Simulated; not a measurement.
# B2Os3Lu, PBE: a self-consistent calculation at fixed positions

Program: an electronic-structure code (development build), plane waves with its own PAW datasets. The cell is strained, with displaced atoms. It was generated, and needn't be a real material.

## Input

Lengths are in Å, energies in eV and positions fractional. Keys for the starting density, mixing and convergence are left out.

```yaml
crystal:
  lattice:
    - [5.452579, -0.142354, -0.055558]
    - [-2.849572, 4.707146, 0.037677]
    - [-0.031206, 0.00642, 3.097566]
  atoms:
    - { symbol: B, position: [0.35494, 0.675701, 0.027642] }
    - { symbol: B, position: [0.674639, 0.347673, 0.044154] }
    - { symbol: Os, position: [0.520189, 0.018993, 0.499951] }
    - { symbol: Os, position: [0.519176, 0.496647, 0.478905] }
    - { symbol: Os, position: [0.015102, 0.496372, 0.506861] }
    - { symbol: Lu, position: [0.006455, 0.003017, 0.004986] }
kpoints:
  mp_grid: { grid: [4, 4, 6], shift: [0.0, 0.5, 0.5] }
magnetization:
  spin_polarized: false
scf:
  occupations: { method: cold, width: 0.0214 }
  lower_state_search: "off"
hamiltonian:
  pseudopotentials: { kind: paw }
  xc: pbe
basis:
  ecutwfc: 420
```

## Result

- Free energy: -49199.1185 eV per cell, -8199.8531 eV per atom (its zero depends on the PAW datasets)
- Energy extrapolated to zero smearing: -49199.1183 eV per cell
- Valence electrons: 79
- k-points at the start of the run: 48
- Spin: not polarised

Electrons near each atom are the smooth valence density's integral over a sphere (radii in Å: B 1.15, Os 1.40, Lu 1.40). The spheres may overlap, only waves up to 11 Å⁻¹ are summed, and the values aren't ionic charges.

| Atom | Electrons |
|---|---|
| B 1 | 3.26 |
| B 2 | 3.55 |
| Os 3 | 15.33 |
| Os 4 | 15.33 |
| Os 5 | 15.31 |
| Lu 6 | 22.99 |

Long-wave Fourier components of the smooth valence density, as its integral over the cell times exp(-iG·r), in electrons:

| h k l | d, Å | Re | Im |
|---|---|---|---|
| 1 -1 0 | 4.806 | 6.44 | -0.64 |
| 0 1 0 | 4.631 | 6.14 | -2.28 |
| 1 0 0 | 4.590 | 6.27 | 1.27 |
| 0 0 1 | 3.097 | -7.66 | -2.13 |
| 1 -2 0 | 2.749 | 10.3 | -0.63 |
| 2 -1 0 | 2.723 | 10.5 | 1.55 |
| 1 1 0 | 2.627 | 10.1 | 0.43 |
| 1 -1 -1 | 2.627 | 23.0 | 1.43 |
| 1 0 -1 | 2.586 | 21.7 | -2.86 |
| 1 -1 1 | 2.581 | 22.0 | -1.76 |
| 0 1 1 | 2.579 | 21.9 | 1.55 |
| 0 1 -1 | 2.570 | 22.1 | 0.55 |
| 1 0 1 | 2.549 | 21.9 | -0.54 |
| 2 -2 0 | 2.403 | 33.9 | -4.26 |

This state isn't known to be the ground state.
